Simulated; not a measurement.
# Se10Ge2, RPBE: a self-consistent calculation at fixed positions

Program: an electronic-structure code (development build), plane waves with its own PAW datasets. The cell is a known structure type with other elements put in, at an estimated volume, with no exact symmetry. It was generated, and needn't be a real material.

## Input

Lengths are in Å, energies in eV and positions fractional. Keys for the starting density, mixing and convergence are left out.

```yaml
crystal:
  lattice:
    - [3.65492906, 6.40831197, 0.01897925]
    - [-3.45713248, 6.29411389, -0.24981179]
    - [0.28745267, -0.14252358, 7.89580332]
  atoms:
    - { symbol: Se, position: [0.357264, 0.333893, 0.542658] }
    - { symbol: Se, position: [0.682717, 0.647518, 0.031556] }
    - { symbol: Se, position: [0.331961, 0.328771, 0.961109] }
    - { symbol: Se, position: [0.691935, 0.660229, 0.458317] }
    - { symbol: Ge, position: [0.328368, 0.325423, 0.255724] }
    - { symbol: Ge, position: [0.651784, 0.65911, 0.731574] }
    - { symbol: Se, position: [0.147452, 0.160206, 0.244562] }
    - { symbol: Se, position: [0.851356, 0.308431, 0.734632] }
    - { symbol: Se, position: [0.68514, 0.162423, 0.247688] }
    - { symbol: Se, position: [0.847219, 0.826666, 0.747379] }
    - { symbol: Se, position: [0.165543, 0.681951, 0.25079] }
    - { symbol: Se, position: [0.300795, 0.862951, 0.759546] }
kpoints:
  mp_grid: { grid: [3, 3, 3], shift: [0.5, 0.0, 0.0] }
magnetization:
  spin_polarized: false
scf:
  occupations: { method: gaussian, width: 0.2358 }
  lower_state_search: "off"
hamiltonian:
  pseudopotentials: { kind: paw }
  xc: rpbe
basis:
  ecutwfc: 420
```

## Result

- Free energy: -63342.6426 eV per cell, -5278.5536 eV per atom (its zero depends on the PAW datasets)
- Energy extrapolated to zero smearing: -63342.3993 eV per cell
- Valence electrons: 188
- k-points at the start of the run: 14
- Spin: not polarised

Electrons near each atom are the smooth valence density's integral over a sphere (radii in Å: Se 1.40, Ge 1.40). The spheres may overlap, only waves up to 11 Å⁻¹ are summed, and the values aren't ionic charges.

| Atom | Electrons |
|---|---|
| Se 1 | 14.79 |
| Se 2 | 14.69 |
| Se 3 | 14.75 |
| Se 4 | 14.90 |
| Ge 5 | 13.90 |
| Ge 6 | 13.95 |
| Se 7 | 14.91 |
| Se 8 | 14.96 |
| Se 9 | 14.85 |
| Se 10 | 14.78 |
| Se 11 | 14.91 |
| Se 12 | 14.90 |

Long-wave Fourier components of the smooth valence density, as its integral over the cell times exp(-iG·r), in electrons:

| h k l | d, Å | Re | Im |
|---|---|---|---|
| 0 0 1 | 7.875 | -1.81 | 0.59 |
| 1 1 0 | 6.345 | -20.3 | -1.49 |
| 1 0 0 | 6.283 | -17.8 | 0.90 |
| 0 1 0 | 6.106 | -22.7 | -3.12 |
| 1 1 -1 | 5.035 | -30.3 | -1.33 |
| 0 1 -1 | 5.031 | 31.4 | -1.19 |
| 1 0 1 | 5.030 | -27.0 | -5.10 |
| 1 1 1 | 4.852 | 29.4 | -1.51 |
| 1 0 -1 | 4.801 | 28.5 | -3.39 |
| 0 1 1 | 4.643 | -27.6 | 0.24 |
| 0 0 2 | 3.938 | -52.3 | -3.23 |
| 2 1 0 | 3.688 | 44.7 | -7.61 |
| 1 2 0 | 3.581 | 44.5 | -2.32 |
| 1 -1 0 | 3.547 | 45.0 | -8.16 |

This state isn't known to be the ground state.
